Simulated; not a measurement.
# NY, r2SCAN: a self-consistent calculation at fixed positions

Program: an electronic-structure code (development build), plane waves with its own PAW datasets. The cell is a known structure type with other elements put in, at an estimated volume, with no exact symmetry. It was generated, and needn't be a real material.

## Input

Lengths are in Å, energies in eV and positions fractional. Keys for the starting density, mixing and convergence are left out.

```yaml
crystal:
  lattice:
    - [-0.04010755, 2.61889291, 2.61083225]
    - [2.51795198, -0.01297964, 2.58370434]
    - [2.50413949, 2.5779515, 0.00083386]
  atoms:
    - { symbol: "N", position: [0.96708, 0.945574, 0.999788] }
    - { symbol: "Y", position: [0.528925, 0.569922, 0.486924] }
kpoints:
  mp_grid: { grid: [6, 6, 6], shift: [0.0, 0.0, 0.5] }
magnetization:
  spin_polarized: false
scf:
  occupations: { method: fermi_dirac }
  lower_state_search: "off"
hamiltonian:
  pseudopotentials: { kind: paw }
  xc: r2scan
basis:
  ecutwfc: 500
```

## Result

- Free energy: -4247.8663 eV per cell, -2123.9332 eV per atom (its zero depends on the PAW datasets)
- Energy extrapolated to zero smearing: -4247.8663 eV per cell
- Valence electrons: 16
- k-points at the start of the run: 108
- Spin: not polarised

Electrons near each atom are the smooth valence density's integral over a sphere (radii in Å: N 1.02, Y 1.40). The spheres may overlap, only waves up to 11 Å⁻¹ are summed, and the values aren't ionic charges.

| Atom | Electrons |
|---|---|
| N 1 | 4.82 |
| Y 2 | 8.99 |

Long-wave Fourier components of the smooth valence density, as its integral over the cell times exp(-iG·r), in electrons:

| h k l | d, Å | Re | Im |
|---|---|---|---|
| 1 0 0 | 3.017 | -1.70 | 1.70 |
| 0 1 0 | 2.976 | -1.40 | 3.42 |
| 1 1 1 | 2.955 | -1.47 | 4.53 |
| 0 0 1 | 2.954 | -1.64 | -0.42 |
| 1 0 1 | 2.604 | 7.49 | 0.21 |
| 1 1 0 | 2.597 | 6.19 | -0.89 |
| 0 1 1 | 2.531 | 6.81 | -0.46 |
| 2 1 1 | 1.849 | 3.02 | -0.39 |
| 1 -1 0 | 1.834 | 3.92 | 0.36 |
| 0 1 -1 | 1.829 | 3.55 | -0.57 |
| 1 0 -1 | 1.821 | 3.76 | -0.25 |
| 1 2 1 | 1.803 | 2.25 | -0.59 |
| 1 1 2 | 1.796 | 3.35 | -0.14 |
| 2 0 1 | 1.581 | -0.45 | 0.89 |

This state isn't known to be the ground state.
